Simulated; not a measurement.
# RhS2, r2SCAN: a self-consistent calculation at fixed positions

Program: an electronic-structure code (development build), plane waves with its own PAW datasets. The cell is a crystal's, with a point defect. It was generated, and needn't be a real material.

## Input

Lengths are in Å, energies in eV and positions fractional. Keys for the starting density, mixing and convergence are left out.

```yaml
crystal:
  lattice:
    - [1.756647, 3.020347, 0.065254]
    - [-1.756443, 3.020229, 0.04683]
    - [0.026201, 0.092027, 4.877162]
  atoms:
    - { symbol: Rh, position: [0.017822, 0.988928, 0.987569] }
    - { symbol: S, position: [0.337948, 0.323607, 0.261794] }
    - { symbol: S, position: [0.66356, 0.690321, 0.755313] }
kpoints:
  mp_grid: { grid: [6, 6, 4], shift: [0.0, 0.0, 0.5] }
magnetization:
  spin_polarized: false
scf:
  occupations: { method: fermi_dirac }
  lower_state_search: "off"
hamiltonian:
  pseudopotentials: { kind: paw }
  xc: r2scan
basis:
  ecutwfc: 500
```

## Result

- Free energy: -8228.1110 eV per cell, -2742.7037 eV per atom (its zero depends on the PAW datasets)
- Energy extrapolated to zero smearing: -8228.0810 eV per cell
- Valence electrons: 29
- k-points at the start of the run: 72
- Spin: not polarised

Electrons near each atom are the smooth valence density's integral over a sphere (radii in Å: Rh 1.40, S 1.32). The spheres may overlap, only waves up to 11 Å⁻¹ are summed, and the values aren't ionic charges.

| Atom | Electrons |
|---|---|
| Rh 1 | 16.58 |
| S 2 | 5.30 |
| S 3 | 5.46 |

Long-wave Fourier components of the smooth valence density, as its integral over the cell times exp(-iG·r), in electrons:

| h k l | d, Å | Re | Im |
|---|---|---|---|
| 0 0 1 | 4.874 | 13.8 | 1.09 |
| 0 1 0 | 3.037 | 8.62 | 0.83 |
| 1 0 0 | 3.036 | 7.99 | -1.20 |
| 1 1 0 | 3.019 | 7.78 | -0.31 |
| 1 1 1 | 2.611 | 12.5 | 0.02 |
| 1 0 1 | 2.610 | 6.08 | -0.12 |
| 0 1 1 | 2.589 | 5.74 | 1.73 |
| 0 1 -1 | 2.566 | 12.6 | -0.04 |
| 1 0 -1 | 2.545 | 12.1 | -1.59 |
| 1 1 -1 | 2.525 | 6.05 | -1.12 |
| 0 0 2 | 2.437 | 5.36 | 1.73 |
| 1 1 2 | 1.932 | 6.95 | 0.62 |
| 1 0 2 | 1.927 | 6.98 | 0.19 |
| 0 1 2 | 1.910 | 6.51 | 1.31 |

This state isn't known to be the ground state.
